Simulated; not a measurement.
# Sn4Ni4Co4, r2SCAN: a self-consistent calculation at fixed positions

Program: an electronic-structure code (development build), plane waves with its own PAW datasets. The cell is strained, with displaced atoms. It was generated, and needn't be a real material.

## Input

Lengths are in Å, energies in eV and positions fractional. Keys for the starting density, mixing and convergence are left out.

```yaml
crystal:
  lattice:
    - [2.041523, 3.46505, -5.254934]
    - [-1.89228, 3.504137, 0.085811]
    - [2.242293, 3.83147, 5.585382]
  atoms:
    - { symbol: Sn, position: [0.063269, 0.320984, 0.314339] }
    - { symbol: Sn, position: [0.543292, 0.326097, 0.804105] }
    - { symbol: Sn, position: [0.449394, 0.683468, 0.219007] }
    - { symbol: Sn, position: [0.913973, 0.711799, 0.688322] }
    - { symbol: Ni, position: [0.258418, 0.371271, 0.04606] }
    - { symbol: Ni, position: [0.824574, 0.296039, 0.557005] }
    - { symbol: Ni, position: [0.223641, 0.629721, 0.442276] }
    - { symbol: Ni, position: [0.704719, 0.612377, 0.979719] }
    - { symbol: Co, position: [0.019611, 0.935674, 0.017019] }
    - { symbol: Co, position: [0.513025, 0.978914, 0.51402] }
    - { symbol: Co, position: [0.25939, 0.020446, 0.727587] }
    - { symbol: Co, position: [0.740888, 0.961907, 0.254836] }
kpoints:
  mp_grid: { grid: [3, 5, 3], shift: [0.5, 0.0, 0.5] }
magnetization:
  spin_polarized: false
scf:
  occupations: { method: fermi_dirac }
  lower_state_search: "off"
hamiltonian:
  pseudopotentials: { kind: paw }
  xc: r2scan
basis:
  ecutwfc: 500
```

## Result

- Free energy: -68056.4925 eV per cell, -5671.3744 eV per atom (its zero depends on the PAW datasets)
- Energy extrapolated to zero smearing: -68056.3203 eV per cell
- Valence electrons: 196
- k-points at the start of the run: 23
- Spin: not polarised

Electrons near each atom are the smooth valence density's integral over a sphere (radii in Å: Sn 1.40, Ni 1.38, Co 1.39). The spheres may overlap, only waves up to 11 Å⁻¹ are summed, and the values aren't ionic charges.

| Atom | Electrons |
|---|---|
| Sn 1 | 12.97 |
| Sn 2 | 12.67 |
| Sn 3 | 12.73 |
| Sn 4 | 13.01 |
| Ni 5 | 18.11 |
| Ni 6 | 18.57 |
| Ni 7 | 18.43 |
| Ni 8 | 18.11 |
| Co 9 | 16.86 |
| Co 10 | 17.03 |
| Co 11 | 16.83 |
| Co 12 | 16.78 |

Long-wave Fourier components of the smooth valence density, as its integral over the cell times exp(-iG·r), in electrons:

| h k l | d, Å | Re | Im |
|---|---|---|---|
| 0 0 1 | 6.196 | -4.35 | -3.55 |
| 1 0 0 | 5.835 | 1.24 | -1.86 |
| 1 0 -1 | 5.408 | 5.36 | 1.79 |
| 0 1 1 | 3.778 | -0.59 | 10.1 |
| 1 1 0 | 3.684 | -4.60 | 2.00 |
| 1 0 1 | 3.612 | 0.86 | -2.02 |
| 1 1 1 | 3.563 | 16.1 | 4.05 |
| 0 1 0 | 3.406 | 3.18 | 4.99 |
| 1 0 -2 | 3.313 | 1.87 | 4.39 |
| 2 0 -1 | 3.145 | 7.77 | -17.1 |
| 0 0 2 | 3.098 | 19.9 | -9.58 |
| 0 1 2 | 3.071 | -22.7 | -9.98 |
| 2 0 0 | 2.918 | -23.4 | -2.49 |
| 2 1 0 | 2.888 | 20.4 | 4.63 |

This state isn't known to be the ground state.
